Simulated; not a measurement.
# Ag3Ca3As3, a composed functional: a self-consistent calculation at fixed positions

Program: an electronic-structure code (development build), plane waves with its own PAW datasets. The cell is strained, with displaced atoms. It was generated, and needn't be a real material.

## Input

Lengths are in Å, energies in eV and positions fractional. Keys for the starting density, mixing and convergence are left out.

```yaml
crystal:
  lattice:
    - [7.366859, 0.085317, 0.147065]
    - [-3.609543, 6.311862, -0.21666]
    - [0.087169, -0.097959, 4.282715]
  atoms:
    - { symbol: Ag, position: [0.268017, 0.022552, 0.985508] }
    - { symbol: Ag, position: [0.738613, 0.764039, 0.037621] }
    - { symbol: Ag, position: [0.993042, 0.238429, 0.015188] }
    - { symbol: Ca, position: [0.6321, 0.022477, 0.493315] }
    - { symbol: Ca, position: [0.397674, 0.39719, 0.492394] }
    - { symbol: Ca, position: [0.994931, 0.581351, 0.514792] }
    - { symbol: As, position: [0.363648, 0.715316, 0.004314] }
    - { symbol: As, position: [0.65113, 0.327485, 0.961418] }
    - { symbol: As, position: [0.991805, 0.009258, 0.476938] }
kpoints:
  mp_grid: { grid: [3, 3, 4], shift: [0.0, 0.0, 0.5] }
magnetization:
  spin_polarized: false
scf:
  occupations: { method: gaussian, width: 0.0538 }
  lower_state_search: "off"
hamiltonian:
  pseudopotentials: { kind: paw }
  xc: { exchange: rpbe, correlation: pbe }
basis:
  ecutwfc: 420
```

## Result

- Free energy: -42851.2204 eV per cell, -4761.2467 eV per atom (its zero depends on the PAW datasets)
- Energy extrapolated to zero smearing: -42851.2204 eV per cell
- Valence electrons: 132
- k-points at the start of the run: 18
- Spin: not polarised

Electrons near each atom are the smooth valence density's integral over a sphere (radii in Å: Ag 1.40, Ca 1.40, As 1.40). The spheres may overlap, only waves up to 11 Å⁻¹ are summed, and the values aren't ionic charges.

| Atom | Electrons |
|---|---|
| Ag 1 | 18.08 |
| Ag 2 | 18.10 |
| Ag 3 | 18.07 |
| Ca 4 | 8.58 |
| Ca 5 | 8.43 |
| Ca 6 | 8.39 |
| As 7 | 14.09 |
| As 8 | 14.14 |
| As 9 | 14.16 |

Long-wave Fourier components of the smooth valence density, as the integral over the cell of the density times exp(-iG·r), in electrons:

| h k l | d, Å | Re | Im |
|---|---|---|---|
| 1 0 0 | 6.437 | 6.67 | 3.75 |
| 0 1 0 | 6.348 | 18.3 | -4.11 |
| 1 -1 0 | 6.301 | 11.9 | 3.99 |
| 0 0 1 | 4.277 | 36.1 | -2.81 |
| 1 1 0 | 3.708 | 8.86 | -17.2 |
| 2 -1 0 | 3.680 | 5.76 | 18.3 |
| 1 -1 1 | 3.638 | 2.29 | -7.14 |
| 1 -2 0 | 3.631 | 17.1 | -6.65 |
| 0 1 -1 | 3.625 | -2.46 | 3.77 |
| 1 0 1 | 3.583 | -7.92 | -4.19 |
| 1 0 -1 | 3.542 | -12.4 | 2.25 |
| 0 1 1 | 3.474 | 5.88 | -1.21 |
| 1 -1 -1 | 3.447 | -10.5 | 5.84 |
| 2 0 0 | 3.219 | -0.39 | 3.92 |

This state isn't known to be the ground state.
